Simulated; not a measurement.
# Ag2Si2Ho2, r2SCAN: a self-consistent calculation at fixed positions

Program: an electronic-structure code (development build), plane waves with its own PAW datasets. The cell is a known structure type with other elements put in, at an estimated volume. It was generated, and needn't be a real material.

## Input

Lengths are in Å, energies in eV and positions fractional. Keys for the starting density, mixing and convergence are left out.

```yaml
crystal:
  lattice:
    - [4.44929404, 0.0, 0.0]
    - [-2.22464702, 3.85320489, 0.0]
    - [0.0, 0.0, 6.97749697]
  atoms:
    - { symbol: Ag, position: [0.6667, 0.3333, 0.30797], spin: 0.0 }
    - { symbol: Ag, position: [0.3334, 0.6667, 0.80797], spin: 0.0 }
    - { symbol: Si, position: [0.6667, 0.3333, 0.72], spin: 0.0 }
    - { symbol: Si, position: [0.3334, 0.6667, 0.22], spin: 0.0 }
    - { symbol: Ho, position: [0.0, 0.0, 0.0], spin: 4.0 }
    - { symbol: Ho, position: [0.0, 0.0, 0.5], spin: 4.0 }
kpoints:
  mp_grid: { grid: [5, 5, 3], shift: [0.0, 0.0, 0.0] }
magnetization:
  spin_polarized: true
scf:
  occupations: { method: fermi_dirac, width: 0.0596 }
hamiltonian:
  pseudopotentials: { kind: paw }
  xc: r2scan
basis:
  ecutwfc: 500
```

## Result

- Free energy: -39153.3142 eV per cell, -6525.5524 eV per atom (its zero depends on the PAW datasets)
- Energy extrapolated to zero smearing: -39153.2960 eV per cell
- Valence electrons: 88
- k-points at the start of the run: 24
- Spin: collinear
- Total spin moment of the cell: about 7.8 μB

Electrons near each atom are the smooth valence density's integral over a sphere (radii in Å: Ag 1.40, Si 1.40, Ho 1.40). The spheres may overlap, only waves up to 11 Å⁻¹ are summed, and the values aren't ionic charges. The spin moments are the program's own, from other spheres that don't overlap.

| Atom | Electrons | Spin moment, μB |
|---|---|---|
| Ag 1 | 18.31 | -0.01 |
| Ag 2 | 18.31 | -0.01 |
| Si 3 | 3.35 | -0.03 |
| Si 4 | 3.35 | -0.03 |
| Ho 5 | 18.82 | 3.90 |
| Ho 6 | 18.82 | 3.90 |

Long-wave Fourier components of the smooth valence density, as the integral over the cell of the density times exp(-iG·r), in electrons:

| h k l | d, Å | Re | Im |
|---|---|---|---|
| 0 1 0 | 3.853 | 14.5 | 0.00 |
| 1 0 0 | 3.853 | 14.5 | 0.01 |
| 1 -1 0 | 3.853 | 14.5 | 0.01 |
| 0 0 2 | 3.489 | 5.78 | 17.4 |
| 0 1 1 | 3.373 | -19.6 | 8.97 |
| 0 1 -1 | 3.373 | 19.6 | 8.97 |
| 1 0 1 | 3.373 | 19.6 | -8.97 |
| 1 0 -1 | 3.373 | -19.6 | -8.96 |
| 1 -1 1 | 3.373 | -19.6 | 8.97 |
| 1 -1 -1 | 3.373 | 19.6 | 8.96 |
| 0 1 2 | 2.586 | 32.8 | -7.16 |
| 0 1 -2 | 2.586 | 32.8 | 7.16 |
| 1 0 2 | 2.586 | 32.8 | -7.17 |
| 1 0 -2 | 2.586 | 32.8 | 7.16 |

This state isn't known to be the ground state. An open f shell has many self-consistent states, and a run often ends in a higher one.
